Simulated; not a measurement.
# ErTb7, a composed functional: a self-consistent calculation at fixed positions

Program: an electronic-structure code (development build), plane waves with its own PAW datasets. The cell is a crystal's, with a point defect. It was generated, and needn't be a real material.

## Input

Lengths are in Å, energies in eV and positions fractional. Keys for the starting density, mixing and convergence are left out.

```yaml
crystal:
  lattice:
    - [5.708178, 3.070735, -0.135176]
    - [-3.764797, 6.071054, 0.020372]
    - [-0.114717, -0.047667, 5.639183]
  atoms:
    - { symbol: Er, position: [0.139678, 0.274147, 0.240555] }
    - { symbol: Tb, position: [0.165487, 0.731826, 0.226258] }
    - { symbol: Tb, position: [0.686654, 0.992881, 0.236234] }
    - { symbol: Tb, position: [0.670654, 0.510983, 0.264458] }
    - { symbol: Tb, position: [0.292702, 0.001131, 0.741571] }
    - { symbol: Tb, position: [0.346286, 0.489915, 0.775829] }
    - { symbol: Tb, position: [0.83517, 0.223667, 0.747315] }
    - { symbol: Tb, position: [0.858655, 0.792047, 0.768007] }
kpoints:
  mp_grid: { grid: [3, 3, 3], shift: [0.0, 0.0, 0.5] }
magnetization:
  spin_polarized: false
scf:
  occupations: { method: fermi_dirac }
  lower_state_search: "off"
hamiltonian:
  pseudopotentials: { kind: paw }
  xc: { exchange: { b88: 0.83, slater: 0.17 }, correlation: pbesol }
basis:
  ecutwfc: 420
```

## Result

- Free energy: -81570.0183 eV per cell, -10196.2523 eV per atom (its zero depends on the PAW datasets)
- Energy extrapolated to zero smearing: -81567.0213 eV per cell
- Valence electrons: 155
- k-points at the start of the run: 14
- Spin: not polarised

Electrons near each atom are the smooth valence density's integral over a sphere (radii in Å: Er 1.40, Tb 1.40). The spheres may overlap, only waves up to 11 Å⁻¹ are summed, and the values aren't ionic charges.

| Atom | Electrons |
|---|---|
| Er 1 | 20.05 |
| Tb 2 | 16.94 |
| Tb 3 | 16.92 |
| Tb 4 | 16.89 |
| Tb 5 | 16.92 |
| Tb 6 | 16.90 |
| Tb 7 | 16.95 |
| Tb 8 | 16.98 |

Long-wave Fourier components of the smooth valence density, as its integral over the cell times exp(-iG·r), in electrons:

| h k l | d, Å | Re | Im |
|---|---|---|---|
| 0 1 0 | 7.130 | 2.37 | -2.50 |
| 1 0 0 | 6.465 | 11.8 | -2.01 |
| 0 0 1 | 5.635 | 6.82 | -2.99 |
| 1 -1 0 | 4.943 | 9.00 | 9.93 |
| 1 1 0 | 4.650 | 5.30 | 4.89 |
| 0 1 1 | 4.429 | -0.53 | 13.6 |
| 0 1 -1 | 4.413 | -0.61 | -7.97 |
| 1 0 -1 | 4.340 | -0.60 | -1.42 |
| 1 0 1 | 4.162 | 3.89 | -4.15 |
| 1 -1 -1 | 3.782 | -6.66 | -1.74 |
| 1 -1 1 | 3.653 | 8.27 | 8.92 |
| 1 1 -1 | 3.637 | 4.88 | -4.75 |
| 0 2 0 | 3.565 | 0.34 | 5.01 |
| 1 1 1 | 3.538 | -4.86 | 17.7 |

This state isn't known to be the ground state.
